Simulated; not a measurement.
# BiRb2SbF6, a composed functional: a self-consistent calculation at fixed positions

Program: an electronic-structure code (development build), plane waves with its own PAW datasets. The cell is a known structure type with other elements put in, then strained and with its atoms displaced. It was generated, and needn't be a real material.

## Input

Lengths are in Å, energies in eV and positions fractional. Keys for the starting density, mixing and convergence are left out.

```yaml
crystal:
  lattice:
    - [0.007208, 4.59865, 4.616029]
    - [4.567085, 0.042105, 4.581132]
    - [4.614458, 4.611126, -0.005268]
  atoms:
    - { symbol: Bi, position: [0.00827, 0.014446, 0.960856] }
    - { symbol: Rb, position: [0.255091, 0.236373, 0.258387] }
    - { symbol: Rb, position: [0.729796, 0.725916, 0.773257] }
    - { symbol: Sb, position: [0.49784, 0.482662, 0.497513] }
    - { symbol: F, position: [0.772623, 0.252606, 0.210271] }
    - { symbol: F, position: [0.263389, 0.77467, 0.213139] }
    - { symbol: F, position: [0.22658, 0.764353, 0.768998] }
    - { symbol: F, position: [0.737745, 0.22284, 0.797756] }
    - { symbol: F, position: [0.208062, 0.282532, 0.761332] }
    - { symbol: F, position: [0.727033, 0.785315, 0.25253] }
kpoints:
  mp_grid: { grid: [4, 4, 4], shift: [0.0, 0.5, 0.5] }
magnetization:
  spin_polarized: false
scf:
  occupations: { method: gaussian, width: 0.011 }
  lower_state_search: "off"
hamiltonian:
  pseudopotentials: { kind: paw }
  xc:
    exchange: { pbe: { weight: 1.0, kappa: 0.859, mu: 0.229 } }
    correlation: lyp
basis:
  ecutwfc: 420
```

## Result

- Free energy: -30301.2426 eV per cell, -3030.1243 eV per atom (its zero depends on the PAW datasets)
- Energy extrapolated to zero smearing: -30301.2423 eV per cell
- Valence electrons: 90
- k-points at the start of the run: 32
- Spin: not polarised

Electrons near each atom are the smooth valence density's integral over a sphere (radii in Å: Bi 1.40, Rb 1.40, Sb 1.40, F 0.96). The spheres may overlap, only waves up to 11 Å⁻¹ are summed, and the values aren't ionic charges.

| Atom | Electrons |
|---|---|
| Bi 1 | 12.98 |
| Rb 2 | 7.44 |
| Rb 3 | 7.44 |
| Sb 4 | 12.88 |
| F 5 | 6.70 |
| F 6 | 6.68 |
| F 7 | 6.74 |
| F 8 | 6.75 |
| F 9 | 6.72 |
| F 10 | 6.66 |

Long-wave Fourier components of the smooth valence density, as its integral over the cell times exp(-iG·r), in electrons:

| h k l | d, Å | Re | Im |
|---|---|---|---|
| 0 0 1 | 5.326 | 5.89 | 2.47 |
| 1 1 1 | 5.318 | 2.21 | -0.48 |
| 1 0 0 | 5.306 | -0.06 | -0.60 |
| 0 1 0 | 5.253 | 1.79 | -2.38 |
| 1 1 0 | 4.601 | 22.5 | -2.63 |
| 0 1 1 | 4.587 | 22.4 | -0.91 |
| 1 0 1 | 4.583 | 22.7 | 6.37 |
| 1 0 -1 | 3.263 | 15.5 | -2.97 |
| 1 1 2 | 3.262 | 15.9 | 2.70 |
| 2 1 1 | 3.258 | 15.5 | 1.69 |
| 0 1 -1 | 3.237 | 15.8 | 0.27 |
| 1 2 1 | 3.234 | 15.3 | 7.24 |
| 1 -1 0 | 3.223 | 14.5 | 2.89 |
| 2 1 0 | 2.781 | -1.80 | -2.68 |

This state isn't known to be the ground state.
